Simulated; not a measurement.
# Co2F4, B3LYP5: a self-consistent calculation at fixed positions

Program: an electronic-structure code (development build), plane waves with its own PAW datasets. The cell matches entry 2100987 of the Crystallography Open Database, at 1.015 times its volume per atom.

## Input

Lengths are in Å, energies in eV and positions fractional. Keys for the starting density, mixing and convergence are left out.

```yaml
crystal:
  lattice:
    - [4.717923, 0.0, 0.0]
    - [0.0, 4.717923, 0.0]
    - [0.0, 0.0, 3.197234]
  atoms:
    - { symbol: Co, position: [0.0, 0.0, 0.0], spin: 3.0 }
    - { symbol: Co, position: [0.5, 0.5, 0.5], spin: 3.0 }
    - { symbol: F, position: [0.30341, 0.30341, 0.0] }
    - { symbol: F, position: [0.19659, 0.80341, 0.5] }
    - { symbol: F, position: [0.69659, 0.69659, 0.0] }
    - { symbol: F, position: [0.80341, 0.19659, 0.5] }
kpoints:
  mp_grid: { grid: [2, 2, 3], shift: [0, 0, 0] }
magnetization:
  spin_polarized: true
scf:
  occupations: { method: fermi_dirac, width: 0.03 }
  lower_state_search: full
hamiltonian:
  pseudopotentials: { kind: paw }
  xc: b3lyp5
basis:
  ecutwfc: 420
```

## Result

The hybrid ran on the mesh above. Its free energy and density were then corrected to a 4×4×6 mesh, by adding the change that a BLYP run showed between the two meshes.

- Free energy: -13500.9443 eV per cell, -2250.1574 eV per atom (its zero depends on the PAW datasets)
- Valence electrons: 62
- Spin: collinear
- Total spin moment of the cell: about 0.0 μB

Electrons near each atom are the smooth valence density's integral over a sphere (radii in Å: Co 1.39, F 0.96). The spheres may overlap, only waves up to 11 Å⁻¹ are summed, and the values aren't ionic charges. The spin moments are the program's own, from other spheres that don't overlap.

| Atom | Electrons | Spin moment, μB |
|---|---|---|
| Co 1 | 16.36 | -2.63 |
| Co 2 | 16.36 | 2.63 |
| F 3 | 6.78 | 0.02 |
| F 4 | 6.78 | -0.02 |
| F 5 | 6.78 | 0.02 |
| F 6 | 6.78 | -0.02 |

Long-wave Fourier components of the smooth valence density, as its integral over the cell times exp(-iG·r), in electrons:

| h k l | d, Å | Re | Im |
|---|---|---|---|
| 1 1 0 | 3.336 | 28.5 | 0.00 |
| 1 -1 0 | 3.336 | 28.5 | 0.00 |
| 0 1 1 | 2.647 | 16.5 | 0.00 |
| 0 1 -1 | 2.647 | 16.5 | 0.00 |
| 1 0 1 | 2.647 | 16.5 | 0.00 |
| 1 0 -1 | 2.647 | 16.5 | 0.00 |
| 0 2 0 | 2.359 | 7.11 | 0.00 |
| 2 0 0 | 2.359 | 7.11 | 0.00 |
| 1 1 1 | 2.308 | -16.4 | 0.00 |
| 1 1 -1 | 2.308 | -16.4 | 0.00 |
| 1 -1 1 | 2.308 | 16.4 | 0.00 |
| 1 -1 -1 | 2.308 | 16.4 | 0.00 |
| 1 2 0 | 2.110 | 9.98 | 0.00 |
| 1 -2 0 | 2.110 | -9.98 | 0.00 |

This state isn't known to be the ground state. A hybrid can settle in a wrong state on a partly filled d or f shell, so these values are doubtful.
